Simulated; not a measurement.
# PdOs3, HSE06: a self-consistent calculation at fixed positions

Program: an electronic-structure code (development build), plane waves with its own PAW datasets. The cell is a known structure type with other elements put in, at an estimated volume. It was generated, and needn't be a real material.

## Input

Lengths are in Å, energies in eV and positions fractional. Keys for the starting density, mixing and convergence are left out.

```yaml
crystal:
  lattice:
    - [3.712193, 0.0, 0.0]
    - [0.0, 3.712193, 0.0]
    - [0.0, 0.0, 3.712193]
  atoms:
    - { symbol: Pd, position: [0.0, 0.0, 0.0] }
    - { symbol: Os, position: [0.0, 0.5, 0.5] }
    - { symbol: Os, position: [0.5, 0.0, 0.5] }
    - { symbol: Os, position: [0.5, 0.5, 0.0] }
kpoints:
  mp_grid: { grid: [3, 3, 3], shift: [0, 0, 0] }
magnetization:
  spin_polarized: false
scf:
  occupations: { method: fermi_dirac }
hamiltonian:
  pseudopotentials: { kind: paw }
  xc: hse06
basis:
  ecutwfc: 420
```

## Result

The hybrid ran on the mesh above. Its free energy and density were then corrected to a 5×5×5 mesh, by adding the change that a PBE run showed between the two meshes.

- Free energy: -41130.9059 eV per cell, -10282.7265 eV per atom (its zero depends on the PAW datasets)
- Valence electrons: 66
- k-points at the start of the run: 4
- Spin: not polarised

Electrons near each atom are the smooth valence density's integral over a sphere (radii in Å: Pd 1.40, Os 1.40). The spheres may overlap, only waves up to 11 Å⁻¹ are summed, and the values aren't ionic charges.

| Atom | Electrons |
|---|---|
| Pd 1 | 18.16 |
| Os 2 | 15.44 |
| Os 3 | 15.44 |
| Os 4 | 15.44 |

Long-wave Fourier components of the smooth valence density, as its integral over the cell times exp(-iG·r), in electrons:

| h k l | d, Å | Re | Im |
|---|---|---|---|
| 0 0 1 | 3.712 | 2.47 | 0.00 |
| 0 1 0 | 3.712 | 2.47 | 0.00 |
| 1 0 0 | 3.712 | 2.47 | 0.00 |
| 0 1 1 | 2.625 | 2.53 | 0.00 |
| 0 1 -1 | 2.625 | 2.53 | 0.00 |
| 1 0 1 | 2.625 | 2.53 | 0.00 |
| 1 0 -1 | 2.625 | 2.53 | 0.00 |
| 1 1 0 | 2.625 | 2.53 | 0.00 |
| 1 -1 0 | 2.625 | 2.53 | 0.00 |
| 1 1 1 | 2.143 | 25.2 | 0.00 |
| 1 1 -1 | 2.143 | 25.2 | 0.00 |
| 1 -1 1 | 2.143 | 25.2 | 0.00 |
| 1 -1 -1 | 2.143 | 25.2 | 0.00 |
| 0 0 2 | 1.856 | 19.6 | 0.00 |

This state isn't known to be the ground state.
